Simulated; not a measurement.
# ErO, a composed functional: a self-consistent calculation at fixed positions

Program: an electronic-structure code (development build), plane waves with its own PAW datasets. The cell is a known structure type with other elements put in, then strained and with its atoms displaced. It was generated, and needn't be a real material.

## Input

Lengths are in Å, energies in eV and positions fractional. Keys for the starting density, mixing and convergence are left out.

```yaml
crystal:
  lattice:
    - [-0.039672, 2.40858, 2.499848]
    - [2.430102, -0.028987, 2.489162]
    - [2.357992, 2.325784, 0.043123]
  atoms:
    - { symbol: Er, position: [0.946991, 0.058278, 0.998453] }
    - { symbol: O, position: [0.5416, 0.500087, 0.472351] }
kpoints:
  mp_grid: { grid: [6, 6, 7], shift: [0.5, 0.0, 0.5] }
magnetization:
  spin_polarized: false
scf:
  occupations: { method: fermi_dirac, width: 0.0294 }
  lower_state_search: standard
hamiltonian:
  pseudopotentials: { kind: paw }
  xc: { exchange: r2scan, correlation: pbe }
basis:
  ecutwfc: 500
```

## Result

- Free energy: -12666.6053 eV per cell, -6333.3027 eV per atom (its zero depends on the PAW datasets)
- Energy extrapolated to zero smearing: -12666.5780 eV per cell
- Valence electrons: 28
- k-points at the start of the run: 126
- Spin: not polarised

Electrons near each atom are the smooth valence density's integral over a sphere (radii in Å: Er 1.40, O 0.95). The spheres may overlap, only waves up to 11 Å⁻¹ are summed, and the values aren't ionic charges.

| Atom | Electrons |
|---|---|
| Er 1 | 20.24 |
| O 2 | 5.74 |

Long-wave Fourier components of the smooth valence density, as its integral over the cell times exp(-iG·r), in electrons:

| h k l | d, Å | Re | Im |
|---|---|---|---|
| 1 0 0 | 2.849 | 9.12 | 5.75 |
| 0 1 0 | 2.832 | 8.77 | -5.04 |
| 1 1 1 | 2.784 | 9.59 | 0.06 |
| 0 0 1 | 2.719 | 9.49 | -0.60 |
| 1 1 0 | 2.472 | 16.5 | -1.45 |
| 0 1 1 | 2.412 | 15.4 | -3.66 |
| 1 0 1 | 2.379 | 15.3 | 3.78 |
| 1 2 1 | 1.739 | 10.3 | -3.45 |
| 1 -1 0 | 1.735 | 8.85 | 4.83 |
| 2 1 1 | 1.734 | 10.4 | 1.75 |
| 1 0 -1 | 1.714 | 10.1 | 1.65 |
| 0 1 -1 | 1.695 | 9.91 | -3.40 |
| 1 1 2 | 1.655 | 10.1 | 0.08 |
| 2 1 0 | 1.492 | 4.84 | 2.81 |

This state isn't known to be the ground state.
